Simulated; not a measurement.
# SrBiCs2Cl6, a composed functional: a self-consistent calculation at fixed positions

Program: an electronic-structure code (development build), plane waves with its own PAW datasets. The cell is a known structure type with other elements put in, then strained and with its atoms displaced. It was generated, and needn't be a real material.

## Input

Lengths are in Å, energies in eV and positions fractional. Keys for the starting density, mixing and convergence are left out.

```yaml
crystal:
  lattice:
    - [-0.18351, 5.494413, 5.389847]
    - [5.514195, -0.252229, 5.458566]
    - [5.310021, 5.358958, -0.048055]
  atoms:
    - { symbol: Sr, position: [0.984197, 0.991207, 0.03824] }
    - { symbol: Bi, position: [0.520742, 0.51243, 0.5089] }
    - { symbol: Cs, position: [0.202117, 0.238456, 0.276163] }
    - { symbol: Cs, position: [0.688077, 0.731759, 0.771958] }
    - { symbol: Cl, position: [0.771437, 0.250256, 0.268122] }
    - { symbol: Cl, position: [0.271978, 0.778933, 0.238223] }
    - { symbol: Cl, position: [0.240808, 0.696084, 0.793959] }
    - { symbol: Cl, position: [0.773749, 0.269113, 0.67077] }
    - { symbol: Cl, position: [0.248259, 0.273564, 0.761522] }
    - { symbol: Cl, position: [0.780434, 0.731768, 0.283292] }
kpoints:
  mp_grid: { grid: [3, 3, 3], shift: [0.0, 0.0, 0.0] }
magnetization:
  spin_polarized: false
scf:
  occupations: { method: gaussian, width: 0.1617 }
  lower_state_search: "off"
hamiltonian:
  pseudopotentials: { kind: paw }
  xc: { exchange: slater, correlation: pbe }
basis:
  ecutwfc: 420
```

## Result

- Free energy: -32442.5176 eV per cell, -3244.2518 eV per atom (its zero depends on the PAW datasets)
- Energy extrapolated to zero smearing: -32442.4902 eV per cell
- Valence electrons: 85
- k-points at the start of the run: 14
- Spin: not polarised

Electrons near each atom are the smooth valence density's integral over a sphere (radii in Å: Sr 1.40, Bi 1.40, Cs 1.40, Cl 1.28). The spheres may overlap, only waves up to 11 Å⁻¹ are summed, and the values aren't ionic charges.

| Atom | Electrons |
|---|---|
| Sr 1 | 8.13 |
| Bi 2 | 12.83 |
| Cs 3 | 6.66 |
| Cs 4 | 6.65 |
| Cl 5 | 6.19 |
| Cl 6 | 6.16 |
| Cl 7 | 6.16 |
| Cl 8 | 6.25 |
| Cl 9 | 6.13 |
| Cl 10 | 6.24 |

Long-wave Fourier components of the smooth valence density, as its integral over the cell times exp(-iG·r), in electrons:

| h k l | d, Å | Re | Im |
|---|---|---|---|
| 0 1 0 | 6.550 | -8.18 | 1.06 |
| 1 0 0 | 6.442 | -2.60 | 1.89 |
| 0 0 1 | 6.239 | -7.23 | -1.99 |
| 1 1 1 | 6.166 | -7.78 | 2.76 |
| 1 0 1 | 5.542 | 18.2 | -12.6 |
| 0 1 1 | 5.494 | 17.7 | -2.26 |
| 1 1 0 | 5.447 | 18.4 | -7.24 |
| 1 -1 0 | 4.046 | 15.7 | 3.32 |
| 0 1 -1 | 3.926 | 15.5 | 9.83 |
| 1 2 1 | 3.873 | 14.5 | -0.06 |
| 1 0 -1 | 3.863 | 13.2 | -0.15 |
| 2 1 1 | 3.845 | 13.3 | 5.05 |
| 1 1 2 | 3.772 | 14.7 | -7.07 |
| 1 -1 1 | 3.421 | -6.06 | 1.28 |

This state isn't known to be the ground state.
